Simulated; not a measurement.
# Mg2Na2Te2, r2SCAN with spin-orbit coupling: a self-consistent calculation at fixed positions

Program: an electronic-structure code (development build), plane waves with its own PAW datasets. The cell is a known structure type with other elements put in, then strained and with its atoms displaced. It was generated, and needn't be a real material.

## Input

Lengths are in Å, energies in eV and positions fractional. Keys for the starting density, mixing and convergence are left out.

```yaml
crystal:
  lattice:
    - [4.850955, 0.105931, 0.105698]
    - [0.105931, 4.778544, 0.216864]
    - [0.173551, 0.35608, 7.43245]
  atoms:
    - { symbol: Mg, position: [0.020622, 0.003478, 0.031365] }
    - { symbol: Mg, position: [0.487344, 0.524009, 0.006967] }
    - { symbol: Na, position: [0.541631, 0.022954, 0.626938] }
    - { symbol: Na, position: [0.0288, 0.520246, 0.343441] }
    - { symbol: Te, position: [0.526793, 0.005865, 0.226227] }
    - { symbol: Te, position: [0.049447, 0.490664, 0.786656] }
kpoints:
  mp_grid: { grid: [4, 4, 3], shift: [0.5, 0.0, 0.0] }
magnetization:
  noncollinear: true
  spin_orbit: true
scf:
  occupations: { method: fermi_dirac, width: 0.01 }
hamiltonian:
  pseudopotentials: { kind: paw_fr }
  xc: r2scan
basis:
  ecutwfc: 500
```

## Result

- Free energy: -20799.4243 eV per cell, -3466.5707 eV per atom (its zero depends on the PAW datasets)
- Energy extrapolated to zero smearing: -20799.4236 eV per cell
- Valence electrons: 70
- k-points at the start of the run: 24
- Spin: spinor wavefunctions, with every site's spin moment under 0.01 μB

Electrons near each atom are the smooth valence density's integral over a sphere (radii in Å: Mg 1.40, Na 1.40, Te 1.40). The spheres may overlap, only waves up to 11 Å⁻¹ are summed, and the values aren't ionic charges.

| Atom | Electrons |
|---|---|
| Mg 1 | 8.90 |
| Mg 2 | 8.86 |
| Na 3 | 8.21 |
| Na 4 | 8.26 |
| Te 5 | 14.23 |
| Te 6 | 14.18 |

Long-wave Fourier components of the smooth valence density, as its integral over the cell times exp(-iG·r), in electrons:

| h k l | d, Å | Re | Im |
|---|---|---|---|
| 0 0 1 | 7.404 | 13.2 | -3.44 |
| 1 0 0 | 4.844 | -0.22 | -2.97 |
| 0 1 0 | 4.760 | 0.06 | -0.27 |
| 0 1 1 | 4.182 | -0.22 | -12.0 |
| 1 0 1 | 4.134 | 4.42 | 7.31 |
| 1 0 -1 | 3.978 | -1.10 | -12.6 |
| 0 1 -1 | 3.846 | -3.78 | 13.4 |
| 0 0 2 | 3.702 | -8.76 | -2.58 |
| 1 1 0 | 3.466 | -18.9 | 8.07 |
| 1 -1 0 | 3.328 | -19.1 | 7.17 |
| 1 1 1 | 3.263 | 17.8 | -4.24 |
| 1 -1 -1 | 3.076 | 21.2 | 1.24 |
| 0 1 2 | 3.061 | -0.14 | -20.4 |
| 1 1 -1 | 3.029 | 19.0 | -3.09 |

This state isn't known to be the ground state.
